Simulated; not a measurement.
# LaSb, PBE: a self-consistent calculation at fixed positions

Program: an electronic-structure code (development build), plane waves with its own PAW datasets. The cell is a crystal's, with a point defect. It was generated, and needn't be a real material.

## Input

Lengths are in Å, energies in eV and positions fractional. Keys for the starting density, mixing and convergence are left out.

```yaml
crystal:
  lattice:
    - [-0.028354, 3.254075, 3.251568]
    - [3.259979, -0.032147, 3.255361]
    - [3.273916, 3.271806, -0.046085]
  atoms:
    - { symbol: La, position: [0.032543, 0.017475, 0.965922] }
    - { symbol: Sb, position: [0.367898, 0.556561, 0.517011] }
kpoints:
  mp_grid: { grid: [5, 5, 5], shift: [0.0, 0.5, 0.5] }
magnetization:
  spin_polarized: false
scf:
  occupations: { method: fermi_dirac }
  lower_state_search: "off"
hamiltonian:
  pseudopotentials: { kind: paw }
  xc: pbe
basis:
  ecutwfc: 420
```

## Result

- Free energy: -12736.4582 eV per cell, -6368.2291 eV per atom (its zero depends on the PAW datasets)
- Energy extrapolated to zero smearing: -12736.4580 eV per cell
- Valence electrons: 26
- k-points at the start of the run: 63
- Spin: not polarised

Electrons near each atom are the smooth valence density's integral over a sphere (radii in Å: La 1.40, Sb 1.40). The spheres may overlap, only waves up to 11 Å⁻¹ are summed, and the values aren't ionic charges.

| Atom | Electrons |
|---|---|
| La 1 | 8.23 |
| Sb 2 | 13.33 |

Long-wave Fourier components of the smooth valence density, as its integral over the cell times exp(-iG·r), in electrons:

| h k l | d, Å | Re | Im |
|---|---|---|---|
| 0 0 1 | 3.816 | -5.15 | 2.34 |
| 0 1 0 | 3.794 | -4.44 | 3.10 |
| 1 0 0 | 3.788 | -1.72 | -9.03 |
| 1 1 1 | 3.745 | -4.39 | -4.35 |
| 0 1 1 | 3.281 | 13.1 | -3.83 |
| 1 0 1 | 3.279 | 11.7 | 6.41 |
| 1 1 0 | 3.276 | 12.8 | 3.00 |
| 0 1 -1 | 2.335 | 8.91 | -2.44 |
| 1 0 -1 | 2.333 | 6.26 | 4.62 |
| 1 -1 0 | 2.325 | 4.93 | 6.17 |
| 1 1 2 | 2.314 | 8.89 | 2.03 |
| 1 2 1 | 2.303 | 9.02 | -0.38 |
| 2 1 1 | 2.300 | 4.66 | 5.67 |
| 1 1 -1 | 1.990 | -3.53 | -3.87 |

This state isn't known to be the ground state.
